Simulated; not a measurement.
# S6CrK, PBE: a self-consistent calculation at fixed positions

Program: an electronic-structure code (development build), plane waves with its own PAW datasets. The cell is a known structure type with other elements put in, at an estimated volume. It was generated, and needn't be a real material.

## Input

Lengths are in Å, energies in eV and positions fractional. Keys for the starting density, mixing and convergence are left out.

```yaml
crystal:
  lattice:
    - [6.065464, 0.0, 0.0]
    - [-3.032732, 5.252848, 0.0]
    - [0.0, -3.501895, 5.624275]
  atoms:
    - { symbol: S, position: [0.2385, 0.857, 0.7855] }
    - { symbol: S, position: [0.9285, 0.167, 0.7855] }
    - { symbol: S, position: [0.6185, 0.547, 0.7855] }
    - { symbol: S, position: [0.7615, 0.143, 0.2145] }
    - { symbol: S, position: [0.0715, 0.833, 0.2145] }
    - { symbol: S, position: [0.3815, 0.453, 0.2145] }
    - { symbol: Cr, position: [0.0, 0.0, 0.0] }
    - { symbol: K, position: [0.5, 0.0, 0.5] }
kpoints:
  mp_grid: { grid: [4, 4, 3], shift: [0.0, 0.5, 0.5] }
magnetization:
  spin_polarized: false
scf:
  occupations: { method: fermi_dirac }
  lower_state_search: "off"
hamiltonian:
  pseudopotentials: { kind: paw }
  xc: pbe
basis:
  ecutwfc: 420
```

## Result

- Free energy: -10323.4812 eV per cell, -1290.4351 eV per atom (its zero depends on the PAW datasets)
- Energy extrapolated to zero smearing: -10323.2963 eV per cell
- Valence electrons: 59
- k-points at the start of the run: 24
- Spin: not polarised

Electrons near each atom are the smooth valence density's integral over a sphere (radii in Å: S 1.32, Cr 1.40, K 1.40). The spheres may overlap, only waves up to 11 Å⁻¹ are summed, and the values aren't ionic charges.

| Atom | Electrons |
|---|---|
| S 1 | 5.09 |
| S 2 | 5.09 |
| S 3 | 5.09 |
| S 4 | 5.09 |
| S 5 | 5.09 |
| S 6 | 5.09 |
| Cr 7 | 14.19 |
| K 8 | 8.20 |

Long-wave Fourier components of the smooth valence density, as its integral over the cell times exp(-iG·r), in electrons:

| h k l | d, Å | Re | Im |
|---|---|---|---|
| 0 0 1 | 5.624 | 11.1 | 0.00 |
| 1 0 0 | 5.015 | 6.91 | 0.00 |
| 1 -1 0 | 5.015 | 6.90 | 0.00 |
| 0 1 -1 | 5.015 | 6.90 | 0.00 |
| 0 1 0 | 4.459 | 19.3 | 0.00 |
| 1 0 -1 | 4.459 | 19.3 | 0.00 |
| 1 -1 1 | 4.459 | 19.3 | 0.00 |
| 1 0 1 | 3.289 | 14.9 | 0.00 |
| 1 -1 -1 | 3.289 | 14.9 | 0.00 |
| 0 1 -2 | 3.289 | 14.9 | 0.00 |
| 2 -1 0 | 3.033 | 6.94 | 0.00 |
| 1 1 -1 | 3.033 | 6.94 | 0.00 |
| 1 -2 1 | 3.033 | 6.94 | 0.00 |
| 0 1 1 | 2.839 | 3.41 | 0.00 |

This state isn't known to be the ground state.
